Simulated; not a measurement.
# SnI4, r2SCAN +U: a self-consistent calculation at fixed positions

Program: an electronic-structure code (development build), plane waves with its own PAW datasets. The cell is strained, with displaced atoms. It was generated, and needn't be a real material.

## Input

Lengths are in Å, energies in eV and positions fractional. Keys for the starting density, mixing and convergence are left out.

```yaml
crystal:
  lattice:
    - [5.984455, -0.021085, 0.041831]
    - [-0.021085, 5.917324, 0.02509]
    - [0.041831, 0.02509, 6.063924]
  atoms:
    - { symbol: Sn, position: [0.96275, 0.018994, 0.013055] }
    - { symbol: I, position: [0.212968, 0.226137, 0.194042] }
    - { symbol: I, position: [0.77628, 0.740578, 0.257381] }
    - { symbol: I, position: [0.253621, 0.800196, 0.781354] }
    - { symbol: I, position: [0.841641, 0.261737, 0.705979] }
kpoints:
  mp_grid: { grid: [3, 3, 3], shift: [0.5, 0.5, 0.5] }
magnetization:
  spin_polarized: false
scf:
  occupations: { method: fermi_dirac, width: 0.1282 }
  lower_state_search: "off"
hamiltonian:
  pseudopotentials: { kind: paw }
  xc: r2scan
  hubbard:
    projectors: all-electron-ortho-atomic
    sites: [{ species: I, l: p, u_eff: 1.58 }]
basis:
  ecutwfc: 500
```

## Result

- Free energy: -36147.5849 eV per cell, -7229.5170 eV per atom (its zero depends on the PAW datasets)
- Energy extrapolated to zero smearing: -36147.5849 eV per cell
- Valence electrons: 82
- k-points at the start of the run: 14
- Spin: not polarised

Electrons near each atom are the smooth valence density's integral over a sphere (radii in Å: Sn 1.40, I 1.40). The spheres may overlap, only waves up to 11 Å⁻¹ are summed, and the values aren't ionic charges.

| Atom | Electrons |
|---|---|
| Sn 1 | 12.88 |
| I 2 | 15.43 |
| I 3 | 15.21 |
| I 4 | 15.20 |
| I 5 | 15.22 |

Eigenvalues of the Hubbard occupation matrices (for one spin):

- I 2 5p: 0.72 0.94 0.95
- I 3 5p: 0.69 0.95 0.96
- I 4 5p: 0.73 0.97 0.97
- I 5 5p: 0.69 0.96 0.96

Long-wave Fourier components of the smooth valence density, as the integral over the cell of the density times exp(-iG·r), in electrons:

| h k l | d, Å | Re | Im |
|---|---|---|---|
| 0 0 1 | 6.063 | 15.0 | -0.74 |
| 1 0 0 | 5.984 | 24.8 | 0.34 |
| 0 1 0 | 5.917 | 16.4 | -1.87 |
| 1 0 1 | 4.289 | 12.1 | -7.30 |
| 0 1 1 | 4.253 | 12.8 | 0.82 |
| 1 0 -1 | 4.230 | 5.37 | -8.66 |
| 1 -1 0 | 4.223 | 11.2 | 4.17 |
| 0 1 -1 | 4.217 | 10.3 | -1.35 |
| 1 1 0 | 4.192 | 7.64 | -14.2 |
| 1 1 1 | 3.474 | 13.0 | 40.2 |
| 1 -1 1 | 3.471 | 9.08 | -41.3 |
| 1 -1 -1 | 3.459 | 15.7 | 43.9 |
| 1 1 -1 | 3.423 | -2.06 | -38.9 |
| 0 0 2 | 3.032 | -28.0 | -8.45 |

This state isn't known to be the ground state.
